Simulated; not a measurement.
# Sr2Ir4, r2SCAN: a self-consistent calculation at fixed positions

Program: an electronic-structure code (development build), plane waves with its own PAW datasets. The cell is strained, with displaced atoms. It was generated, and needn't be a real material.

## Input

Lengths are in Å, energies in eV and positions fractional. Keys for the starting density, mixing and convergence are left out.

```yaml
crystal:
  lattice:
    - [-0.034349, 3.946406, 4.026333]
    - [3.898152, -0.002184, 3.994168]
    - [3.91894, 3.935029, -0.022972]
  atoms:
    - { symbol: Sr, position: [0.966683, 0.032994, 0.000521] }
    - { symbol: Sr, position: [0.2712, 0.207063, 0.293625] }
    - { symbol: Ir, position: [0.60551, 0.672377, 0.642661] }
    - { symbol: Ir, position: [0.128319, 0.65761, 0.619847] }
    - { symbol: Ir, position: [0.62781, 0.646616, 0.111605] }
    - { symbol: Ir, position: [0.650714, 0.126216, 0.623079] }
kpoints:
  mp_grid: { grid: [4, 4, 4], shift: [0.0, 0.5, 0.5] }
magnetization:
  spin_polarized: false
scf:
  occupations: { method: fermi_dirac }
  lower_state_search: "off"
hamiltonian:
  pseudopotentials: { kind: paw }
  xc: r2scan
basis:
  ecutwfc: 500
```

## Result

- Free energy: -54906.2127 eV per cell, -9151.0354 eV per atom (its zero depends on the PAW datasets)
- Energy extrapolated to zero smearing: -54906.1169 eV per cell
- Valence electrons: 88
- k-points at the start of the run: 32
- Spin: not polarised

Electrons near each atom are the smooth valence density's integral over a sphere (radii in Å: Sr 1.40, Ir 1.40). The spheres may overlap, only waves up to 11 Å⁻¹ are summed, and the values aren't ionic charges.

| Atom | Electrons |
|---|---|
| Sr 1 | 8.15 |
| Sr 2 | 8.18 |
| Ir 3 | 15.95 |
| Ir 4 | 15.88 |
| Ir 5 | 15.89 |
| Ir 6 | 15.94 |

Long-wave Fourier components of the smooth valence density, as its integral over the cell times exp(-iG·r), in electrons:

| h k l | d, Å | Re | Im |
|---|---|---|---|
| 1 0 0 | 4.605 | -12.6 | 13.7 |
| 0 0 1 | 4.588 | -12.5 | 13.7 |
| 0 1 0 | 4.556 | -3.80 | 16.2 |
| 1 1 1 | 4.552 | -12.5 | -10.9 |
| 1 1 0 | 4.021 | 0.88 | -0.99 |
| 1 0 1 | 3.942 | -2.29 | 3.78 |
| 0 1 1 | 3.925 | -6.59 | -0.06 |
| 1 0 -1 | 2.829 | 7.93 | 3.54 |
| 2 1 1 | 2.818 | 7.94 | -0.42 |
| 0 1 -1 | 2.812 | 7.39 | -0.36 |
| 1 2 1 | 2.790 | 8.79 | 0.89 |
| 1 -1 0 | 2.786 | 6.86 | 4.64 |
| 1 1 2 | 2.777 | 8.29 | -1.05 |
| 2 1 0 | 2.427 | 15.3 | 14.4 |

This state isn't known to be the ground state.
